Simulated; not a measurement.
# SrCsBr3, PBEsol: a self-consistent calculation at fixed positions

Program: an electronic-structure code (development build), plane waves with its own PAW datasets. The cell is a known structure type with other elements put in, at an estimated volume. It was generated, and needn't be a real material.

## Input

Lengths are in Å, energies in eV and positions fractional. Keys for the starting density, mixing and convergence are left out.

```yaml
crystal:
  lattice:
    - [5.565475, 0.0, 0.0]
    - [0.0, 5.565475, 0.0]
    - [0.0, 0.0, 5.565475]
  atoms:
    - { symbol: Sr, position: [0.5, 0.5, 0.5] }
    - { symbol: Cs, position: [0.0, 0.0, 0.0] }
    - { symbol: Br, position: [0.0, 0.5, 0.5] }
    - { symbol: Br, position: [0.5, 0.0, 0.5] }
    - { symbol: Br, position: [0.5, 0.5, 0.0] }
kpoints:
  mp_grid: { grid: [3, 3, 3], shift: [0.0, 0.0, 0.0] }
magnetization:
  spin_polarized: false
scf:
  occupations: { method: gaussian, width: 0.0184 }
  lower_state_search: "off"
hamiltonian:
  pseudopotentials: { kind: paw }
  xc: pbesol
basis:
  ecutwfc: 420
```

## Result

- Free energy: -17296.9447 eV per cell, -3459.3889 eV per atom (its zero depends on the PAW datasets)
- Energy extrapolated to zero smearing: -17296.9447 eV per cell
- Valence electrons: 40
- k-points at the start of the run: 4
- Spin: not polarised

Electrons near each atom are the smooth valence density's integral over a sphere (radii in Å: Sr 1.40, Cs 1.40, Br 1.40). The spheres may overlap, only waves up to 11 Å⁻¹ are summed, and the values aren't ionic charges.

| Atom | Electrons |
|---|---|
| Sr 1 | 8.24 |
| Cs 2 | 6.67 |
| Br 3 | 6.17 |
| Br 4 | 6.17 |
| Br 5 | 6.17 |

Long-wave Fourier components of the smooth valence density, as the integral over the cell of the density times exp(-iG·r), in electrons:

| h k l | d, Å | Re | Im |
|---|---|---|---|
| 0 0 1 | 5.566 | -6.85 | 0.00 |
| 0 1 0 | 5.566 | -6.85 | 0.00 |
| 1 0 0 | 5.566 | -6.85 | 0.00 |
| 0 1 1 | 3.935 | 6.35 | 0.00 |
| 0 1 -1 | 3.935 | 6.35 | 0.00 |
| 1 0 1 | 3.935 | 6.35 | 0.00 |
| 1 0 -1 | 3.935 | 6.35 | 0.00 |
| 1 1 0 | 3.935 | 6.35 | 0.00 |
| 1 -1 0 | 3.935 | 6.35 | 0.00 |
| 1 1 1 | 3.213 | 8.17 | 0.00 |
| 1 1 -1 | 3.213 | 8.17 | 0.00 |
| 1 -1 1 | 3.213 | 8.17 | 0.00 |
| 1 -1 -1 | 3.213 | 8.17 | 0.00 |
| 0 0 2 | 2.783 | 14.2 | 0.00 |

This state isn't known to be the ground state.
